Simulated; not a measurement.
# Ba2Co2S4, r2SCAN: a self-consistent calculation at fixed positions

Program: an electronic-structure code (development build), plane waves with its own PAW datasets. The cell is strained, with displaced atoms. It was generated, and needn't be a real material.

## Input

Lengths are in Å, energies in eV and positions fractional. Keys for the starting density, mixing and convergence are left out.

```yaml
crystal:
  lattice:
    - [4.639712, 0.000957, -0.005529]
    - [0.00187, 9.066306, -0.00584]
    - [-0.040326, -0.002993, 4.638327]
  atoms:
    - { symbol: Ba, position: [0.752089, 0.194945, 0.782107] }
    - { symbol: Ba, position: [0.231022, 0.786684, 0.274402] }
    - { symbol: Co, position: [0.770573, 0.592638, 0.80442] }
    - { symbol: Co, position: [0.23721, 0.396919, 0.256827] }
    - { symbol: S, position: [0.741717, 0.82099, 0.709612] }
    - { symbol: S, position: [0.238586, 0.158346, 0.257864] }
    - { symbol: S, position: [0.802041, 0.495166, 0.258661] }
    - { symbol: S, position: [0.260082, 0.505508, 0.754935] }
kpoints:
  mp_grid: { grid: [4, 2, 4], shift: [0.0, 0.0, 0.0] }
magnetization:
  spin_polarized: false
scf:
  occupations: { method: fermi_dirac }
  lower_state_search: "off"
hamiltonian:
  pseudopotentials: { kind: paw }
  xc: r2scan
basis:
  ecutwfc: 500
```

## Result

- Free energy: -25824.4586 eV per cell, -3228.0573 eV per atom (its zero depends on the PAW datasets)
- Energy extrapolated to zero smearing: -25824.3567 eV per cell
- Valence electrons: 78
- k-points at the start of the run: 20
- Spin: not polarised

Electrons near each atom are the smooth valence density's integral over a sphere (radii in Å: Ba 1.40, Co 1.39, S 1.32). The spheres may overlap, only waves up to 11 Å⁻¹ are summed, and the values aren't ionic charges.

| Atom | Electrons |
|---|---|
| Ba 1 | 7.31 |
| Ba 2 | 7.33 |
| Co 3 | 16.74 |
| Co 4 | 16.70 |
| S 5 | 5.45 |
| S 6 | 5.40 |
| S 7 | 5.37 |
| S 8 | 5.30 |

Long-wave Fourier components of the smooth valence density, as the integral over the cell of the density times exp(-iG·r), in electrons:

| h k l | d, Å | Re | Im |
|---|---|---|---|
| 0 1 0 | 9.066 | -27.4 | -0.20 |
| 1 0 0 | 4.639 | 5.11 | -0.27 |
| 0 0 1 | 4.638 | 3.19 | -1.04 |
| 0 2 0 | 4.533 | 3.89 | -1.10 |
| 0 1 -1 | 4.131 | 9.30 | 0.24 |
| 1 1 0 | 4.131 | -16.2 | 0.26 |
| 1 -1 0 | 4.130 | 9.72 | -0.54 |
| 0 1 1 | 4.127 | -16.9 | 0.66 |
| 1 0 -1 | 3.296 | 33.8 | 6.95 |
| 1 0 1 | 3.264 | -32.7 | 4.01 |
| 0 2 -1 | 3.244 | -21.3 | -7.03 |
| 1 2 0 | 3.243 | 24.3 | 0.61 |
| 1 -2 0 | 3.242 | -21.8 | 1.84 |
| 0 2 1 | 3.240 | 25.2 | -4.60 |

This state isn't known to be the ground state. Spin polarisation was switched off, and a magnetic state may lie much lower.
